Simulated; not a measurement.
# V2O6Ca2, PBEsol +U: a self-consistent calculation at fixed positions

Program: an electronic-structure code (development build), plane waves with its own PAW datasets. The cell is a known structure type with other elements put in, at an estimated volume. It was generated, and needn't be a real material.

## Input

Lengths are in Å, energies in eV and positions fractional. Keys for the starting density, mixing and convergence are left out.

```yaml
crystal:
  lattice:
    - [3.96528185, 0.0, 0.0]
    - [0.0, 3.96528185, 0.0]
    - [0.0, 0.0, 7.93056371]
  atoms:
    - { symbol: V, position: [0.0, 0.0, 0.0], spin: 1.0 }
    - { symbol: V, position: [0.0, 0.0, 0.5], spin: 1.0 }
    - { symbol: O, position: [0.5, 0.0, 0.0] }
    - { symbol: O, position: [0.5, 0.0, 0.5] }
    - { symbol: O, position: [0.0, 0.5, 0.0] }
    - { symbol: O, position: [0.0, 0.5, 0.5] }
    - { symbol: O, position: [0.0, 0.0, 0.25] }
    - { symbol: O, position: [0.0, 0.0, 0.75] }
    - { symbol: Ca, position: [0.5, 0.5, 0.25] }
    - { symbol: Ca, position: [0.5, 0.5, 0.75] }
kpoints:
  mp_grid: { grid: [5, 5, 3], shift: [0.0, 0.0, 0.0] }
magnetization:
  spin_polarized: true
scf:
  occupations: { method: fermi_dirac }
hamiltonian:
  pseudopotentials: { kind: paw }
  xc: pbesol
  hubbard:
    projectors: all-electron-ortho-atomic
    sites: [{ species: V, l: d, u_eff: 3.93 }]
basis:
  ecutwfc: 420
```

## Result

- Free energy: -12726.8817 eV per cell, -1272.6882 eV per atom (its zero depends on the PAW datasets)
- Energy extrapolated to zero smearing: -12726.8683 eV per cell
- Valence electrons: 82
- k-points at the start of the run: 38 (the crystal's symmetry wasn't imposed)
- Spin: collinear
- Total spin moment of the cell: about 2.0 μB

Electrons near each atom are the smooth valence density's integral over a sphere (radii in Å: V 1.40, O 0.95, Ca 1.40). The spheres may overlap, only waves up to 11 Å⁻¹ are summed, and the values aren't ionic charges. The spin moments are the program's own, from other spheres that don't overlap.

| Atom | Electrons | Spin moment, μB |
|---|---|---|
| V 1 | 12.84 | 0.90 |
| V 2 | 12.84 | 0.90 |
| O 3 | 5.65 | -0.05 |
| O 4 | 5.65 | -0.05 |
| O 5 | 5.65 | -0.05 |
| O 6 | 5.65 | -0.05 |
| O 7 | 5.65 | -0.03 |
| O 8 | 5.65 | -0.03 |
| Ca 9 | 8.28 | 0.00 |
| Ca 10 | 8.28 | 0.00 |

Long-wave Fourier components of the smooth valence density, as its integral over the cell times exp(-iG·r), in electrons:

| h k l | d, Å | Re | Im |
|---|---|---|---|
| 0 0 2 | 3.965 | 15.8 | 0.00 |
| 0 1 0 | 3.965 | 15.9 | 0.00 |
| 1 0 0 | 3.965 | 15.9 | 0.00 |
| 0 1 2 | 2.804 | 17.3 | 0.00 |
| 0 1 -2 | 2.804 | 17.3 | 0.00 |
| 1 0 2 | 2.804 | 17.3 | 0.00 |
| 1 0 -2 | 2.804 | 17.3 | 0.00 |
| 1 1 0 | 2.804 | 17.3 | 0.00 |
| 1 -1 0 | 2.804 | 17.3 | 0.00 |
| 1 1 1 | 2.643 | 0.11 | 0.00 |
| 1 1 -1 | 2.643 | 0.11 | 0.00 |
| 1 -1 1 | 2.643 | -0.11 | 0.00 |
| 1 -1 -1 | 2.643 | -0.11 | 0.00 |
| 1 1 2 | 2.289 | -16.9 | 0.00 |

This state isn't known to be the ground state.
